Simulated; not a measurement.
# Mg2B4, RPBE: a self-consistent calculation at fixed positions

Program: an electronic-structure code (development build), plane waves with its own PAW datasets. The cell is strained, with displaced atoms. It was generated, and needn't be a real material.

## Input

Lengths are in Å, energies in eV and positions fractional. Keys for the starting density, mixing and convergence are left out.

```yaml
crystal:
  lattice:
    - [4.508904, 2.579009, 0.025679]
    - [-1.470838, 2.523359, 0.004611]
    - [0.012012, 0.013006, 3.40958]
  atoms:
    - { symbol: Mg, position: [0.978807, 0.987459, 0.003902] }
    - { symbol: Mg, position: [0.512226, 0.499887, 0.004033] }
    - { symbol: B, position: [0.164171, 0.488814, 0.498406] }
    - { symbol: B, position: [0.645173, 0.978964, 0.521117] }
    - { symbol: B, position: [0.328345, 0.006538, 0.514027] }
    - { symbol: B, position: [0.840077, 0.526137, 0.501322] }
kpoints:
  mp_grid: { grid: [4, 6, 5], shift: [0.5, 0.0, 0.5] }
magnetization:
  spin_polarized: false
scf:
  occupations: { method: fermi_dirac }
  lower_state_search: "off"
hamiltonian:
  pseudopotentials: { kind: paw }
  xc: rpbe
basis:
  ecutwfc: 420
```

## Result

- Free energy: -4481.1274 eV per cell, -746.8546 eV per atom (its zero depends on the PAW datasets)
- Energy extrapolated to zero smearing: -4481.1040 eV per cell
- Valence electrons: 32
- k-points at the start of the run: 60
- Spin: not polarised

Electrons near each atom are the smooth valence density's integral over a sphere (radii in Å: Mg 1.40, B 1.15). The spheres may overlap, only waves up to 11 Å⁻¹ are summed, and the values aren't ionic charges.

| Atom | Electrons |
|---|---|
| Mg 1 | 9.58 |
| Mg 2 | 9.60 |
| B 3 | 3.47 |
| B 4 | 3.46 |
| B 5 | 3.52 |
| B 6 | 3.42 |

Long-wave Fourier components of the smooth valence density, as its integral over the cell times exp(-iG·r), in electrons:

| h k l | d, Å | Re | Im |
|---|---|---|---|
| 1 0 0 | 5.194 | -0.14 | 1.57 |
| 0 0 1 | 3.409 | 8.06 | 0.02 |
| 0 1 0 | 2.921 | -0.01 | 0.83 |
| 1 0 1 | 2.863 | -0.02 | 1.47 |
| 1 0 -1 | 2.837 | 0.03 | 1.80 |
| 2 0 0 | 2.597 | 11.1 | 0.61 |
| 1 -1 0 | 2.555 | 11.3 | -0.23 |
| 1 1 0 | 2.537 | 10.2 | 0.79 |
| 0 1 1 | 2.222 | -0.03 | 0.51 |
| 0 1 -1 | 2.215 | -0.03 | 0.14 |
| 2 0 1 | 2.076 | 12.6 | 0.38 |
| 2 0 -1 | 2.056 | 12.4 | 1.04 |
| 1 -1 1 | 2.046 | 12.6 | -0.45 |
| 1 1 1 | 2.043 | 13.0 | 0.46 |

This state isn't known to be the ground state.
